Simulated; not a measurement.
# KNbO3, a composed functional: a self-consistent calculation at fixed positions

Program: an electronic-structure code (development build), plane waves with its own PAW datasets. The cell matches entry 4119149 of the Crystallography Open Database, at 1.011 times its volume per atom.

## Input

Lengths are in Å, energies in eV and positions fractional. Keys for the starting density, mixing and convergence are left out.

```yaml
crystal:
  lattice:
    - [4.064964, 0.0, 0.0]
    - [0.0, 4.007168, 0.0]
    - [-0.007127, 0.0, 4.035845]
  atoms:
    - { symbol: K, position: [0.9, 0.0, 0.8983] }
    - { symbol: Nb, position: [0.416, 0.5, 0.3803] }
    - { symbol: O, position: [0.3733, 0.0, 0.393] }
    - { symbol: O, position: [0.3821, 0.5, 0.896] }
    - { symbol: O, position: [0.8769, 0.5, 0.397] }
kpoints:
  mp_grid: { grid: [5, 5, 5], shift: [0.0, 0.0, 0.5] }
magnetization:
  spin_polarized: false
scf:
  occupations: { method: fermi_dirac }
  lower_state_search: "off"
hamiltonian:
  pseudopotentials: { kind: paw }
  xc: { exchange: slater, correlation: lda }
basis:
  ecutwfc: 420
```

## Result

- Free energy: -7610.1880 eV per cell, -1522.0376 eV per atom (its zero depends on the PAW datasets)
- Energy extrapolated to zero smearing: -7610.1880 eV per cell
- Valence electrons: 40
- k-points at the start of the run: 39
- Spin: not polarised

Electrons near each atom are the smooth valence density's integral over a sphere (radii in Å: K 1.40, Nb 1.40, O 0.95). The spheres may overlap, only waves up to 11 Å⁻¹ are summed, and the values aren't ionic charges.

| Atom | Electrons |
|---|---|
| K 1 | 7.92 |
| Nb 2 | 11.94 |
| O 3 | 5.70 |
| O 4 | 5.70 |
| O 5 | 5.71 |

Long-wave Fourier components of the smooth valence density, as the integral over the cell of the density times exp(-iG·r), in electrons:

| h k l | d, Å | Re | Im |
|---|---|---|---|
| 1 0 0 | 4.065 | -6.06 | -4.17 |
| 0 0 1 | 4.036 | -5.22 | -5.26 |
| 0 1 0 | 4.007 | -7.35 | 0.00 |
| 1 0 -1 | 2.866 | 6.60 | -1.90 |
| 1 0 1 | 2.861 | 2.29 | 6.33 |
| 1 1 0 | 2.854 | 6.37 | 2.73 |
| 1 -1 0 | 2.854 | 6.37 | 2.73 |
| 0 1 1 | 2.844 | 4.99 | 4.39 |
| 0 1 -1 | 2.844 | 4.99 | -4.39 |
| 1 1 -1 | 2.331 | 9.90 | 2.30 |
| 1 -1 -1 | 2.331 | 9.90 | 2.30 |
| 1 1 1 | 2.329 | 1.28 | 9.75 |
| 1 -1 1 | 2.329 | 1.28 | 9.75 |
| 2 0 0 | 2.033 | 3.06 | 15.4 |

This state isn't known to be the ground state.
